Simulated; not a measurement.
# Cl6Au2Ag2, Hartree-Fock: a self-consistent calculation at fixed positions

Program: an electronic-structure code (development build), plane waves with its own PAW datasets. The cell is a known structure type with other elements put in, at an estimated volume. It was generated, and needn't be a real material.

## Input

Lengths are in Å, energies in eV and positions fractional. Keys for the starting density, mixing and convergence are left out.

```yaml
crystal:
  lattice:
    - [0.0, 6.660875, 0.0]
    - [2.912907, -3.330437, 5.055653]
    - [4.922334, 3.330437, -5.055653]
  atoms:
    - { symbol: Cl, position: [0.2923, 0.2137, 0.6291] }
    - { symbol: Cl, position: [0.7077, 0.7863, 0.3709] }
    - { symbol: Au, position: [0.0, 0.0, 0.0] }
    - { symbol: Ag, position: [0.7662, 0.278, 0.7456] }
    - { symbol: Ag, position: [0.2338, 0.722, 0.2544] }
    - { symbol: Au, position: [0.5, 0.5, 0.5] }
    - { symbol: Cl, position: [0.2797, 0.2502, 0.1638] }
    - { symbol: Cl, position: [0.1933, 0.7498, 0.8362] }
    - { symbol: Cl, position: [0.7203, 0.7498, 0.8362] }
    - { symbol: Cl, position: [0.8067, 0.2502, 0.1638] }
kpoints:
  mp_grid: { grid: [2, 2, 2], shift: [0, 0, 0] }
magnetization:
  spin_polarized: false
scf:
  occupations: { method: methfessel_paxton, width: 0.0122 }
hamiltonian:
  pseudopotentials: { kind: paw }
  xc: hf
basis:
  ecutwfc: 420
```

## Result

The hybrid ran on the mesh above. Its free energy and density were then corrected to a 3×3×3 mesh, by adding the change that a PBE run showed between the two meshes.

- Free energy: -47496.2952 eV per cell, -4749.6295 eV per atom (its zero depends on the PAW datasets)
- Valence electrons: 118
- k-points at the start of the run: 6
- Spin: not polarised

Electrons near each atom are the smooth valence density's integral over a sphere (radii in Å: Cl 1.28, Au 1.40, Ag 1.40). The spheres may overlap, only waves up to 11 Å⁻¹ are summed, and the values aren't ionic charges.

| Atom | Electrons |
|---|---|
| Cl 1 | 6.50 |
| Cl 2 | 6.50 |
| Au 3 | 18.13 |
| Ag 4 | 17.65 |
| Ag 5 | 17.65 |
| Au 6 | 18.35 |
| Cl 7 | 6.34 |
| Cl 8 | 6.34 |
| Cl 9 | 6.34 |
| Cl 10 | 6.34 |

Long-wave Fourier components of the smooth valence density, as its integral over the cell times exp(-iG·r), in electrons:

| h k l | d, Å | Re | Im |
|---|---|---|---|
| 0 0 1 | 6.789 | 3.01 | 0.00 |
| 0 1 0 | 5.614 | -3.36 | 0.00 |
| 1 -1 1 | 5.562 | 1.94 | 0.00 |
| 1 0 0 | 5.562 | 1.94 | 0.00 |
| 0 1 -1 | 5.056 | 9.12 | 0.00 |
| 1 0 1 | 5.033 | 9.62 | 0.00 |
| 1 -1 0 | 5.033 | 9.62 | 0.00 |
| 0 1 1 | 3.842 | 45.7 | 0.00 |
| 1 -1 2 | 3.819 | 52.8 | 0.00 |
| 1 0 -1 | 3.819 | 52.8 | 0.00 |
| 0 0 2 | 3.394 | -9.70 | 0.00 |
| 1 1 0 | 3.359 | 43.0 | 0.00 |
| 1 -2 1 | 3.359 | 43.0 | 0.00 |
| 0 1 -2 | 3.335 | 27.9 | 0.00 |

This state isn't known to be the ground state.
